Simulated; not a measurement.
# Mn2C2O6, r2SCAN +U: a self-consistent calculation at fixed positions

Program: an electronic-structure code (development build), plane waves with its own PAW datasets. The cell is strained, with displaced atoms. It was generated, and needn't be a real material.

## Input

Lengths are in Å, energies in eV and positions fractional. Keys for the starting density, mixing and convergence are left out.

```yaml
crystal:
  lattice:
    - [4.917608, 0.003118, -0.005835]
    - [-2.456103, 4.263741, 0.006299]
    - [-0.008174, -2.839265, 5.378538]
  atoms:
    - { symbol: Mn, position: [0.008931, 0.995769, 0.020047], spin: 4.5 }
    - { symbol: Mn, position: [0.504329, 0.030603, 0.51783], spin: -4.5 }
    - { symbol: C, position: [0.241284, 0.52717, 0.748354] }
    - { symbol: C, position: [0.70974, 0.490057, 0.247767] }
    - { symbol: O, position: [0.548038, 0.520364, 0.768852] }
    - { symbol: O, position: [0.261748, 0.78439, 0.733154] }
    - { symbol: O, position: [0.999846, 0.215859, 0.734019] }
    - { symbol: O, position: [0.481901, 0.516745, 0.258254] }
    - { symbol: O, position: [0.746755, 0.229847, 0.259102] }
    - { symbol: O, position: [0.010666, 0.810738, 0.236815] }
kpoints:
  mp_grid: { grid: [5, 5, 4], shift: [0.0, 0.5, 0.5] }
magnetization:
  spin_polarized: true
scf:
  occupations: { method: fermi_dirac, width: 0.0856 }
  lower_state_search: "off"
hamiltonian:
  pseudopotentials: { kind: paw }
  xc: r2scan
  hubbard:
    projectors: all-electron-ortho-atomic
    sites: [{ species: Mn, l: d, u_eff: 5.74 }]
basis:
  ecutwfc: 500
```

## Result

- Free energy: -11720.0787 eV per cell, -1172.0079 eV per atom (its zero depends on the PAW datasets)
- Energy extrapolated to zero smearing: -11720.0787 eV per cell
- Valence electrons: 74
- k-points at the start of the run: 50
- Spin: collinear
- Total spin moment of the cell: about 0.0 μB

Electrons near each atom are the smooth valence density's integral over a sphere (radii in Å: Mn 1.40, C 1.06, O 0.95). The spheres may overlap, only waves up to 11 Å⁻¹ are summed, and the values aren't ionic charges. The spin moments are the program's own, from other spheres that don't overlap.

| Atom | Electrons | Spin moment, μB |
|---|---|---|
| Mn 1 | 14.11 | 3.98 |
| Mn 2 | 13.81 | -4.28 |
| C 3 | 5.10 | 0.00 |
| C 4 | 5.22 | 0.01 |
| O 5 | 5.74 | 0.00 |
| O 6 | 6.01 | 0.00 |
| O 7 | 5.84 | -0.01 |
| O 8 | 6.11 | 0.00 |
| O 9 | 5.81 | 0.01 |
| O 10 | 5.76 | 0.01 |

Long-wave Fourier components of the smooth valence density, as its integral over the cell times exp(-iG·r), in electrons:

| h k l | d, Å | Re | Im |
|---|---|---|---|
| 0 0 1 | 5.381 | -0.61 | -0.23 |
| 0 1 -1 | 4.122 | 0.42 | 3.92 |
| 1 0 0 | 4.120 | -0.69 | 0.28 |
| 1 -1 0 | 4.120 | 2.71 | -2.84 |
| 0 1 0 | 3.774 | 12.6 | -0.75 |
| 1 0 -1 | 3.771 | 10.2 | 1.71 |
| 1 -1 1 | 3.762 | 12.6 | -4.13 |
| 1 -1 -1 | 2.933 | 30.3 | 3.43 |
| 0 1 -2 | 2.929 | 27.1 | 4.19 |
| 1 0 1 | 2.929 | 30.0 | -2.35 |
| 0 0 2 | 2.690 | -9.24 | -5.17 |
| 0 1 1 | 2.576 | -0.68 | 2.24 |
| 1 0 -2 | 2.575 | 2.10 | 2.26 |
| 1 -1 2 | 2.569 | -2.36 | -1.28 |

This state isn't known to be the ground state.
